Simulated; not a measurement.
# O4Bi2Al2, a composed functional: a self-consistent calculation at fixed positions

Program: an electronic-structure code (development build), plane waves with its own PAW datasets. The cell is a known structure type with other elements put in, at an estimated volume. It was generated, and needn't be a real material.

## Input

Lengths are in Å, energies in eV and positions fractional. Keys for the starting density, mixing and convergence are left out.

```yaml
crystal:
  lattice:
    - [2.754559, 4.771032, 0.0]
    - [-2.754559, 4.771032, 0.0]
    - [-2.754559, 1.590341, 4.733794]
  atoms:
    - { symbol: O, position: [0.5, 0.5, 0.0] }
    - { symbol: O, position: [0.0, 0.5, 0.0] }
    - { symbol: O, position: [0.5, 0.0, 0.0] }
    - { symbol: O, position: [0.5, 0.0, 0.5] }
    - { symbol: Bi, position: [0.123, 0.754, 0.369] }
    - { symbol: Bi, position: [0.877, 0.246, 0.631] }
    - { symbol: Al, position: [0.381, 0.238, 0.143] }
    - { symbol: Al, position: [0.619, 0.762, 0.857] }
kpoints:
  mp_grid: { grid: [4, 5, 4], shift: [0.5, 0.0, 0.0] }
magnetization:
  spin_polarized: false
scf:
  occupations: { method: gaussian, width: 0.1095 }
  lower_state_search: "off"
hamiltonian:
  pseudopotentials: { kind: paw }
  xc:
    exchange: { pbe: { weight: 1.0, kappa: 0.899, mu: 0.1967 } }
    correlation: { pbe: { weight: 1.0, beta: 0.0871 } }
basis:
  ecutwfc: 420
```

## Result

- Free energy: -28023.1323 eV per cell, -3502.8915 eV per atom (its zero depends on the PAW datasets)
- Energy extrapolated to zero smearing: -28023.1211 eV per cell
- Valence electrons: 60
- k-points at the start of the run: 40
- Spin: not polarised

Electrons near each atom are the smooth valence density's integral over a sphere (radii in Å: O 0.95, Bi 1.40, Al 1.40). The spheres may overlap, only waves up to 11 Å⁻¹ are summed, and the values aren't ionic charges.

| Atom | Electrons |
|---|---|
| O 1 | 5.80 |
| O 2 | 5.80 |
| O 3 | 5.80 |
| O 4 | 5.84 |
| Bi 5 | 12.55 |
| Bi 6 | 12.55 |
| Al 7 | 5.00 |
| Al 8 | 5.00 |

Long-wave Fourier components of the smooth valence density, as its integral over the cell times exp(-iG·r), in electrons:

| h k l | d, Å | Re | Im |
|---|---|---|---|
| 0 0 1 | 4.734 | -2.33 | 0.00 |
| 0 1 1 | 4.523 | 2.73 | 0.00 |
| 1 0 0 | 4.523 | 2.73 | 0.00 |
| 1 1 0 | 4.523 | 2.73 | 0.00 |
| 0 1 0 | 3.960 | 0.61 | 0.00 |
| 1 0 -1 | 3.960 | 0.61 | 0.00 |
| 1 1 1 | 3.960 | 0.61 | 0.00 |
| 0 1 2 | 2.848 | -15.4 | 0.00 |
| 1 0 1 | 2.848 | -15.4 | 0.00 |
| 1 1 -1 | 2.848 | -15.4 | 0.00 |
| 1 2 1 | 2.755 | 14.8 | 0.00 |
| 1 -1 -1 | 2.755 | 14.8 | 0.00 |
| 2 1 0 | 2.755 | 14.8 | 0.00 |
| 0 1 -1 | 2.441 | -16.7 | 0.00 |

This state isn't known to be the ground state.
